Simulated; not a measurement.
# Nb3O12K4, PBE +U: a self-consistent calculation at fixed positions

Program: an electronic-structure code (development build), plane waves with its own PAW datasets. The cell is a crystal's, with a point defect. It was generated, and needn't be a real material.

## Input

Lengths are in Å, energies in eV and positions fractional. Keys for the starting density, mixing and convergence are left out.

```yaml
crystal:
  lattice:
    - [4.01993063, 4.01993063, 0.0]
    - [-4.01993063, 4.01993063, 0.0]
    - [0.0, 0.0, 8.03986126]
  atoms:
    - { symbol: Nb, position: [0.0, 0.0, 0.5] }
    - { symbol: Nb, position: [0.501410699, 0.500036594, 0.0] }
    - { symbol: Nb, position: [0.5, 0.5, 0.5] }
    - { symbol: O, position: [0.25, 0.75, 0.0], spin: 1.0 }
    - { symbol: O, position: [0.25, 0.75, 0.5] }
    - { symbol: O, position: [0.75, 0.25, 0.0], spin: 1.0 }
    - { symbol: O, position: [0.75, 0.25, 0.5] }
    - { symbol: O, position: [0.25, 0.25, 0.0], spin: 1.0 }
    - { symbol: O, position: [0.25, 0.25, 0.5] }
    - { symbol: O, position: [0.75, 0.75, 0.0], spin: 1.0 }
    - { symbol: O, position: [0.75, 0.75, 0.5] }
    - { symbol: O, position: [0.0, 0.0, 0.25] }
    - { symbol: O, position: [0.0, 0.0, 0.75] }
    - { symbol: O, position: [0.5, 0.5, 0.25] }
    - { symbol: O, position: [0.5, 0.5, 0.75] }
    - { symbol: K, position: [0.5, 0.0, 0.25] }
    - { symbol: K, position: [0.5, 0.0, 0.75] }
    - { symbol: K, position: [0.0, 0.5, 0.25] }
    - { symbol: K, position: [0.0, 0.5, 0.75] }
kpoints:
  mp_grid: { grid: [3, 3, 3], shift: [0.5, 0.5, 0.0] }
magnetization:
  spin_polarized: true
scf:
  occupations: { method: gaussian, width: 0.0762 }
hamiltonian:
  pseudopotentials: { kind: paw }
  xc: pbe
  hubbard:
    projectors: all-electron-ortho-atomic
    sites: [{ species: O, l: p, u_eff: 5.8 }]
basis:
  ecutwfc: 420
total_charge: -1
```

## Result

- Free energy: -26588.1736 eV per cell, -1399.3776 eV per atom (its zero depends on the PAW datasets)
- Energy extrapolated to zero smearing: -26588.1736 eV per cell
- Valence electrons: 148
- k-points at the start of the run: 10
- Spin: collinear
- Total spin moment of the cell: about 4.0 μB

Electrons near each atom are the smooth valence density's integral over a sphere (radii in Å: Nb 1.40, O 0.95, K 1.40). The spheres may overlap, only waves up to 11 Å⁻¹ are summed, and the values aren't ionic charges. The spin moments are the program's own, from other spheres that don't overlap.

| Atom | Electrons | Spin moment, μB |
|---|---|---|
| Nb 1 | 11.84 | -0.24 |
| Nb 2 | 11.89 | -0.26 |
| Nb 3 | 11.72 | -0.05 |
| O 4 | 5.50 | 0.74 |
| O 5 | 5.83 | 0.00 |
| O 6 | 5.51 | 0.73 |
| O 7 | 5.83 | 0.00 |
| O 8 | 5.50 | 0.74 |
| O 9 | 5.83 | 0.00 |
| O 10 | 5.51 | 0.73 |
| O 11 | 5.83 | 0.00 |
| O 12 | 5.53 | 0.66 |
| O 13 | 5.53 | 0.66 |
| O 14 | 5.84 | -0.01 |
| O 15 | 5.84 | -0.01 |
| K 16 | 7.91 | 0.01 |
| K 17 | 7.91 | 0.01 |
| K 18 | 7.91 | 0.00 |
| K 19 | 7.91 | 0.00 |

Long-wave Fourier components of the smooth valence density, as its integral over the cell times exp(-iG·r), in electrons:

| h k l | d, Å | Re | Im |
|---|---|---|---|
| 0 0 1 | 8.040 | -11.6 | 0.00 |
| 0 1 0 | 5.685 | -10.2 | 0.00 |
| 1 0 0 | 5.685 | -10.1 | 0.09 |
| 0 1 1 | 4.642 | -9.19 | 0.00 |
| 0 1 -1 | 4.642 | -9.19 | 0.00 |
| 1 0 1 | 4.642 | -9.17 | 0.08 |
| 1 0 -1 | 4.642 | -9.17 | 0.08 |
| 0 0 2 | 4.020 | 20.8 | 0.00 |
| 1 1 0 | 4.020 | 21.4 | -0.08 |
| 1 -1 0 | 4.020 | 21.4 | -0.07 |
| 1 1 1 | 3.595 | -7.34 | -0.07 |
| 1 1 -1 | 3.595 | -7.34 | -0.07 |
| 1 -1 1 | 3.595 | -7.34 | -0.07 |
| 1 -1 -1 | 3.595 | -7.34 | -0.07 |

This state isn't known to be the ground state.
